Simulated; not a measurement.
# TmRu, PBE: a self-consistent calculation at fixed positions

Program: an electronic-structure code (development build), plane waves with its own PAW datasets. The cell is a known structure type with other elements put in, at an estimated volume. It was generated, and needn't be a real material.

## Input

Lengths are in Å, energies in eV and positions fractional. Keys for the starting density, mixing and convergence are left out.

```yaml
crystal:
  lattice:
    - [3.45396334, 0.0, 0.0]
    - [0.0, 3.45396334, 0.0]
    - [0.0, 0.0, 3.45396334]
  atoms:
    - { symbol: Tm, position: [0.5, 0.5, 0.5], spin: 2.0 }
    - { symbol: Ru, position: [0.0, 0.0, 0.0], spin: 2.0 }
kpoints:
  mp_grid: { grid: [5, 5, 5], shift: [0.5, 0.5, 0.5] }
magnetization:
  spin_polarized: true
scf:
  occupations: { method: cold, width: 0.0309 }
hamiltonian:
  pseudopotentials: { kind: paw }
  xc: pbe
basis:
  ecutwfc: 420
```

## Result

- Free energy: -18790.3123 eV per cell, -9395.1561 eV per atom (its zero depends on the PAW datasets)
- Energy extrapolated to zero smearing: -18790.3118 eV per cell
- Valence electrons: 39
- k-points at the start of the run: 63 (the crystal's symmetry wasn't imposed)
- Spin: collinear
- Total spin moment of the cell: about 2.0 μB

Electrons near each atom are the smooth valence density's integral over a sphere (radii in Å: Tm 1.40, Ru 1.40). The spheres may overlap, only waves up to 11 Å⁻¹ are summed, and the values aren't ionic charges. The spin moments are the program's own, from other spheres that don't overlap.

| Atom | Electrons | Spin moment, μB |
|---|---|---|
| Tm 1 | 20.94 | 1.58 |
| Ru 2 | 14.96 | 0.43 |

Long-wave Fourier components of the smooth valence density, as its integral over the cell times exp(-iG·r), in electrons:

| h k l | d, Å | Re | Im |
|---|---|---|---|
| 0 0 1 | 3.454 | -6.06 | 0.00 |
| 0 1 0 | 3.454 | -6.06 | 0.00 |
| 1 0 0 | 3.454 | -6.06 | 0.00 |
| 0 1 1 | 2.442 | 21.4 | 0.00 |
| 0 1 -1 | 2.442 | 21.4 | 0.00 |
| 1 0 1 | 2.442 | 21.4 | 0.00 |
| 1 0 -1 | 2.442 | 21.4 | 0.00 |
| 1 1 0 | 2.442 | 21.4 | 0.00 |
| 1 -1 0 | 2.442 | 21.4 | 0.00 |
| 1 1 1 | 1.994 | -5.80 | 0.00 |
| 1 1 -1 | 1.994 | -5.79 | 0.00 |
| 1 -1 1 | 1.994 | -5.79 | 0.00 |
| 1 -1 -1 | 1.994 | -5.79 | 0.00 |
| 0 0 2 | 1.727 | 14.2 | 0.00 |

This state isn't known to be the ground state. An open f shell has many self-consistent states, and a run often ends in a higher one.
